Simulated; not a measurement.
# Ca4Ni2Ge6, PBE: a self-consistent calculation at fixed positions

Program: an electronic-structure code (development build), plane waves with its own PAW datasets. The cell is a known structure type with other elements put in, then strained and with its atoms displaced. It was generated, and needn't be a real material.

## Input

Lengths are in Å, energies in eV and positions fractional. Keys for the starting density, mixing and convergence are left out.

```yaml
crystal:
  lattice:
    - [8.607603, 0.008459, 0.16716]
    - [-4.296476, 7.227642, -0.156037]
    - [0.083438, -0.041762, 4.079635]
  atoms:
    - { symbol: Ca, position: [0.995602, 0.987423, 0.470835] }
    - { symbol: Ca, position: [0.519871, 0.494982, 0.995927] }
    - { symbol: Ca, position: [0.016036, 0.518799, 0.996106] }
    - { symbol: Ca, position: [0.511213, 0.999521, 0.047344] }
    - { symbol: Ni, position: [0.336046, 0.661566, 0.968405] }
    - { symbol: Ni, position: [0.652052, 0.321957, 0.98679] }
    - { symbol: Ge, position: [0.14742, 0.325774, 0.996888] }
    - { symbol: Ge, position: [0.825895, 0.156756, 0.006257] }
    - { symbol: Ge, position: [0.668471, 0.832582, 0.011306] }
    - { symbol: Ge, position: [0.836547, 0.666079, 0.026312] }
    - { symbol: Ge, position: [0.173851, 0.830086, 0.005726] }
    - { symbol: Ge, position: [0.312914, 0.141947, 0.000462] }
kpoints:
  mp_grid: { grid: [3, 3, 5], shift: [0.5, 0.0, 0.0] }
magnetization:
  spin_polarized: false
scf:
  occupations: { method: fermi_dirac }
  lower_state_search: "off"
hamiltonian:
  pseudopotentials: { kind: paw }
  xc: pbe
basis:
  ecutwfc: 420
```

## Result

- Free energy: -44708.5452 eV per cell, -3725.7121 eV per atom (its zero depends on the PAW datasets)
- Energy extrapolated to zero smearing: -44708.4920 eV per cell
- Valence electrons: 160
- k-points at the start of the run: 23
- Spin: not polarised

Electrons near each atom are the smooth valence density's integral over a sphere (radii in Å: Ca 1.40, Ni 1.38, Ge 1.40). The spheres may overlap, only waves up to 11 Å⁻¹ are summed, and the values aren't ionic charges.

| Atom | Electrons |
|---|---|
| Ca 1 | 8.53 |
| Ca 2 | 9.17 |
| Ca 3 | 9.27 |
| Ca 4 | 9.27 |
| Ni 5 | 17.82 |
| Ni 6 | 17.84 |
| Ge 7 | 13.21 |
| Ge 8 | 13.36 |
| Ge 9 | 13.36 |
| Ge 10 | 13.33 |
| Ge 11 | 13.49 |
| Ge 12 | 13.29 |

Long-wave Fourier components of the smooth valence density, as its integral over the cell times exp(-iG·r), in electrons:

| h k l | d, Å | Re | Im |
|---|---|---|---|
| 1 0 0 | 7.402 | -3.62 | 0.44 |
| 1 -1 0 | 7.385 | -5.05 | -0.55 |
| 0 1 0 | 7.231 | -0.99 | 2.03 |
| 2 -1 0 | 4.301 | 8.33 | 3.90 |
| 1 1 0 | 4.210 | 8.72 | 1.03 |
| 1 -2 0 | 4.201 | 8.15 | -0.54 |
| 0 0 1 | 4.077 | 112 | -2.01 |
| 2 0 0 | 3.701 | -20.0 | -6.84 |
| 2 -2 0 | 3.692 | -24.4 | -2.33 |
| 1 -1 1 | 3.638 | -19.9 | -1.75 |
| 0 2 0 | 3.615 | -19.4 | -4.40 |
| 1 0 1 | 3.607 | -12.3 | -2.29 |
| 0 1 -1 | 3.582 | -15.4 | 5.66 |
| 1 0 -1 | 3.535 | -20.1 | 2.16 |

This state isn't known to be the ground state.
